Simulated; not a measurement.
# Ba2Co2S4, PBE: a self-consistent calculation at fixed positions

Program: an electronic-structure code (development build), plane waves with its own PAW datasets. The cell matches entry 2010018 of the Crystallography Open Database, at 0.979 times its volume per atom.

## Input

Lengths are in Å, energies in eV and positions fractional. Keys for the starting density, mixing and convergence are left out.

```yaml
crystal:
  lattice:
    - [4.54079, 0.0, 0.0]
    - [0.0, 8.874052, 0.0]
    - [-0.034058, 0.0, 4.537682]
  atoms:
    - { symbol: Ba, position: [0.75, 0.1976, 0.75] }
    - { symbol: Ba, position: [0.25, 0.8024, 0.25] }
    - { symbol: Co, position: [0.75, 0.5938, 0.75] }
    - { symbol: Co, position: [0.25, 0.4062, 0.25] }
    - { symbol: S, position: [0.75, 0.849, 0.75] }
    - { symbol: S, position: [0.25, 0.151, 0.25] }
    - { symbol: S, position: [0.75, 0.5, 0.25] }
    - { symbol: S, position: [0.25, 0.5, 0.75] }
kpoints:
  mp_grid: { grid: [4, 2, 4], shift: [0.5, 0.0, 0.5] }
magnetization:
  spin_polarized: false
scf:
  occupations: { method: fermi_dirac }
  lower_state_search: "off"
hamiltonian:
  pseudopotentials: { kind: paw }
  xc: pbe
basis:
  ecutwfc: 420
```

## Result

- Free energy: -25768.6289 eV per cell, -3221.0786 eV per atom (its zero depends on the PAW datasets)
- Energy extrapolated to zero smearing: -25768.4920 eV per cell
- Valence electrons: 78
- k-points at the start of the run: 16
- Spin: not polarised

Electrons near each atom are the smooth valence density's integral over a sphere (radii in Å: Ba 1.40, Co 1.39, S 1.32). The spheres may overlap, only waves up to 11 Å⁻¹ are summed, and the values aren't ionic charges.

| Atom | Electrons |
|---|---|
| Ba 1 | 7.37 |
| Ba 2 | 7.37 |
| Co 3 | 16.66 |
| Co 4 | 16.66 |
| S 5 | 5.35 |
| S 6 | 5.35 |
| S 7 | 5.34 |
| S 8 | 5.34 |

Long-wave Fourier components of the smooth valence density, as its integral over the cell times exp(-iG·r), in electrons:

| h k l | d, Å | Re | Im |
|---|---|---|---|
| 0 1 0 | 8.874 | -26.1 | 0.00 |
| 0 2 0 | 4.437 | 7.51 | 0.00 |
| 1 1 0 | 4.042 | -12.2 | 0.00 |
| 1 -1 0 | 4.042 | 12.2 | 0.00 |
| 0 1 1 | 4.040 | -12.2 | 0.00 |
| 0 1 -1 | 4.040 | 12.2 | 0.00 |
| 1 0 -1 | 3.222 | 33.9 | 0.00 |
| 1 0 1 | 3.198 | -33.7 | 0.00 |
| 1 2 0 | 3.174 | 22.9 | 0.00 |
| 1 -2 0 | 3.174 | -22.9 | 0.00 |
| 0 2 1 | 3.172 | 22.9 | 0.00 |
| 0 2 -1 | 3.172 | -22.9 | 0.00 |
| 1 1 -1 | 3.028 | -10.3 | 0.00 |
| 1 -1 -1 | 3.028 | -10.3 | 0.00 |

This state isn't known to be the ground state.
